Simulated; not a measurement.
# Au4P6, Hartree-Fock: a self-consistent calculation at fixed positions

Program: an electronic-structure code (development build), plane waves with its own PAW datasets. The cell is strained, with displaced atoms. It was generated, and needn't be a real material.

## Input

Lengths are in Å, energies in eV and positions fractional. Keys for the starting density, mixing and convergence are left out.

```yaml
crystal:
  lattice:
    - [6.024744, 0.163192, 0.080001]
    - [2.811423, -7.384892, -0.060265]
    - [1.45473, -0.020555, -4.556319]
  atoms:
    - { symbol: Au, position: [0.113356, 0.798823, 0.021977] }
    - { symbol: Au, position: [0.884841, 0.247373, 0.977272] }
    - { symbol: Au, position: [0.50926, 0.505507, 0.505069] }
    - { symbol: Au, position: [0.997588, 0.510524, 0.490457] }
    - { symbol: P, position: [0.70094, 0.010902, 0.525095] }
    - { symbol: P, position: [0.344577, 0.971228, 0.480374] }
    - { symbol: P, position: [0.548136, 0.227924, 0.834619] }
    - { symbol: P, position: [0.198183, 0.250312, 0.167512] }
    - { symbol: P, position: [0.447095, 0.741685, 0.183747] }
    - { symbol: P, position: [0.817088, 0.744669, 0.854461] }
kpoints:
  mp_grid: { grid: [2, 2, 2], shift: [0, 0, 0] }
magnetization:
  spin_polarized: false
scf:
  occupations: { method: fermi_dirac, width: 0.1254 }
hamiltonian:
  pseudopotentials: { kind: paw }
  xc: hf
basis:
  ecutwfc: 420
```

## Result

The hybrid ran on the mesh above. Its free energy and density were then corrected to a 4×3×4 mesh, by adding the change that a PBE run showed between the two meshes.

- Free energy: -56525.5122 eV per cell, -5652.5512 eV per atom (its zero depends on the PAW datasets)
- Valence electrons: 106
- k-points at the start of the run: 8
- Spin: not polarised

Electrons near each atom are the smooth valence density's integral over a sphere (radii in Å: Au 1.40, P 1.39). The spheres may overlap, only waves up to 11 Å⁻¹ are summed, and the values aren't ionic charges.

| Atom | Electrons |
|---|---|
| Au 1 | 18.11 |
| Au 2 | 18.04 |
| Au 3 | 18.02 |
| Au 4 | 17.93 |
| P 5 | 4.52 |
| P 6 | 4.46 |
| P 7 | 4.93 |
| P 8 | 4.70 |
| P 9 | 5.04 |
| P 10 | 4.66 |

Long-wave Fourier components of the smooth valence density, as the integral over the cell of the density times exp(-iG·r), in electrons:

| h k l | d, Å | Re | Im |
|---|---|---|---|
| 0 1 0 | 7.456 | -20.8 | 1.41 |
| 1 0 0 | 5.480 | 17.2 | 1.53 |
| 1 1 0 | 5.266 | 17.6 | -3.47 |
| 0 0 1 | 4.574 | -0.08 | -0.64 |
| 1 0 1 | 4.094 | 13.5 | -1.94 |
| 1 1 1 | 4.052 | 17.1 | -1.34 |
| 0 1 1 | 3.945 | 32.2 | -2.05 |
| 1 -1 0 | 3.878 | -14.4 | -3.31 |
| 0 1 -1 | 3.855 | 23.4 | -2.65 |
| 0 2 0 | 3.728 | -2.65 | 4.13 |
| 1 2 0 | 3.656 | -11.1 | 4.95 |
| 1 -1 1 | 3.255 | -8.49 | -1.18 |
| 1 2 1 | 3.192 | -4.20 | 1.55 |
| 1 0 -1 | 3.123 | 25.6 | 0.09 |

This state isn't known to be the ground state.
